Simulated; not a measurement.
# PrKTe2Al2O2I2, PBE: a self-consistent calculation at fixed positions

Program: an electronic-structure code (development build), plane waves with its own PAW datasets. The cell is a stack of two films. It was generated, and needn't be a real material.

## Input

Lengths are in Å, energies in eV and positions fractional. Keys for the starting density, mixing and convergence are left out.

```yaml
crystal:
  lattice:
    - [8.752102, 0.024874, 0.010968]
    - [-0.646176, -4.260136, -0.014308]
    - [0.010897, 0.027166, 8.476658]
  atoms:
    - { symbol: Pr, position: [0.191317, 0.960533, 0.431262] }
    - { symbol: K, position: [0.727354, 0.306043, 0.183837] }
    - { symbol: Te, position: [0.021181, 0.951168, 0.066411] }
    - { symbol: Te, position: [0.404853, 0.626325, 0.271777] }
    - { symbol: Al, position: [0.962998, 0.350216, 0.897775] }
    - { symbol: Al, position: [0.810327, 0.896652, 0.660774] }
    - { symbol: O, position: [0.856815, 0.842283, 0.893319] }
    - { symbol: O, position: [0.931965, 0.3651, 0.681825] }
    - { symbol: I, position: [0.189711, 0.872725, 0.868634] }
    - { symbol: I, position: [0.579347, 0.311229, 0.6484] }
kpoints:
  mp_grid: { grid: [2, 4, 2], shift: [0.5, 0.5, 0.5] }
magnetization:
  spin_polarized: false
scf:
  occupations: { method: gaussian, width: 0.0252 }
  lower_state_search: "off"
hamiltonian:
  pseudopotentials: { kind: paw }
  xc: pbe
basis:
  ecutwfc: 420
```

## Result

- Free energy: -39664.7748 eV per cell, -3966.4775 eV per atom (its zero depends on the PAW datasets)
- Energy extrapolated to zero smearing: -39664.7670 eV per cell
- Valence electrons: 106
- k-points at the start of the run: 8
- Spin: not polarised

Electrons near each atom are the smooth valence density's integral over a sphere (radii in Å: Pr 1.40, K 1.40, Te 1.40, Al 1.40, O 0.95, I 1.40). The spheres may overlap, only waves up to 11 Å⁻¹ are summed, and the values aren't ionic charges.

| Atom | Electrons |
|---|---|
| Pr 1 | 10.38 |
| K 2 | 7.83 |
| Te 3 | 14.67 |
| Te 4 | 14.16 |
| Al 5 | 2.61 |
| Al 6 | 1.89 |
| O 7 | 5.68 |
| O 8 | 5.60 |
| I 9 | 15.41 |
| I 10 | 15.08 |

Long-wave Fourier components of the smooth valence density, as its integral over the cell times exp(-iG·r), in electrons:

| h k l | d, Å | Re | Im |
|---|---|---|---|
| 1 0 0 | 8.649 | 9.34 | -10.2 |
| 0 0 1 | 8.476 | 8.40 | 3.70 |
| 1 0 1 | 6.059 | 15.2 | 6.78 |
| 1 0 -1 | 6.049 | 31.5 | -8.18 |
| 2 0 0 | 4.325 | 4.04 | -8.18 |
| 0 1 0 | 4.258 | 12.2 | 5.59 |
| 0 0 2 | 4.238 | -9.82 | -2.56 |
| 1 -1 0 | 4.075 | 2.04 | -25.0 |
| 2 0 1 | 3.855 | 13.5 | 2.75 |
| 2 0 -1 | 3.850 | -11.7 | 1.94 |
| 0 1 -1 | 3.815 | 5.96 | 10.7 |
| 1 0 2 | 3.808 | 44.5 | 1.64 |
| 1 0 -2 | 3.804 | -6.00 | -11.1 |
| 0 1 1 | 3.795 | 22.9 | 18.2 |

This state isn't known to be the ground state.
